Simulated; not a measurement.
# Pd4Gd2, PBE +U: a self-consistent calculation at fixed positions

Program: an electronic-structure code (development build), plane waves with its own PAW datasets. The cell matches entry 1542020 of the Crystallography Open Database, at 0.964 times its volume per atom.

## Input

Lengths are in Å, energies in eV and positions fractional. Keys for the starting density, mixing and convergence are left out.

```yaml
crystal:
  lattice:
    - [0.0, 0.0, 9.73857647]
    - [4.03156123, 0.0, 0.0]
    - [0.0, 4.03156123, 0.0]
  atoms:
    - { symbol: Pd, position: [0.25, 0.0, 0.5], spin: 1.0 }
    - { symbol: Pd, position: [0.75, 0.5, 0.0], spin: -1.0 }
    - { symbol: Pd, position: [0.25, 0.5, 0.0], spin: 1.0 }
    - { symbol: Pd, position: [0.75, 0.0, 0.5], spin: -1.0 }
    - { symbol: Gd, position: [0.0, 0.0, 0.0], spin: 7.0 }
    - { symbol: Gd, position: [0.5, 0.5, 0.5], spin: -7.0 }
kpoints:
  mp_grid: { grid: [2, 5, 5], shift: [0.5, 0.5, 0.5] }
magnetization:
  spin_polarized: true
scf:
  occupations: { method: fermi_dirac, width: 0.0432 }
hamiltonian:
  pseudopotentials: { kind: paw }
  xc: pbe
  hubbard:
    projectors: all-electron-ortho-atomic
    sites: [{ species: Gd, l: f, u_eff: 5.65 }]
basis:
  ecutwfc: 420
```

## Result

- Free energy: -46557.8211 eV per cell, -7759.6368 eV per atom (its zero depends on the PAW datasets)
- Energy extrapolated to zero smearing: -46557.8086 eV per cell
- Valence electrons: 108
- k-points at the start of the run: 6
- Spin: collinear
- Total spin moment of the cell: about 0.0 μB

Electrons near each atom are the smooth valence density's integral over a sphere (radii in Å: Pd 1.40, Gd 1.40). The spheres may overlap, only waves up to 11 Å⁻¹ are summed, and the values aren't ionic charges. The spin moments are the program's own, from other spheres that don't overlap.

| Atom | Electrons | Spin moment, μB |
|---|---|---|
| Pd 1 | 17.16 | 0.00 |
| Pd 2 | 17.16 | 0.00 |
| Pd 3 | 17.16 | 0.00 |
| Pd 4 | 17.16 | 0.00 |
| Gd 5 | 15.51 | 7.12 |
| Gd 6 | 15.51 | -7.12 |

Long-wave Fourier components of the smooth valence density, as its integral over the cell times exp(-iG·r), in electrons:

| h k l | d, Å | Re | Im |
|---|---|---|---|
| 2 0 0 | 4.869 | -32.9 | 0.00 |
| 1 0 1 | 3.725 | 24.2 | 0.00 |
| 1 0 -1 | 3.725 | 24.2 | 0.00 |
| 1 1 0 | 3.725 | 24.2 | 0.00 |
| 1 -1 0 | 3.725 | 24.2 | 0.00 |
| 0 1 1 | 2.851 | -24.6 | 0.00 |
| 0 1 -1 | 2.851 | -24.6 | 0.00 |
| 3 0 1 | 2.528 | 17.5 | 0.00 |
| 3 0 -1 | 2.528 | 17.5 | 0.00 |
| 3 1 0 | 2.528 | 17.5 | 0.00 |
| 3 -1 0 | 2.528 | 17.5 | 0.00 |
| 2 1 1 | 2.460 | 55.7 | 0.00 |
| 2 1 -1 | 2.460 | 55.7 | 0.00 |
| 2 -1 1 | 2.460 | 55.7 | 0.00 |

This state isn't known to be the ground state.
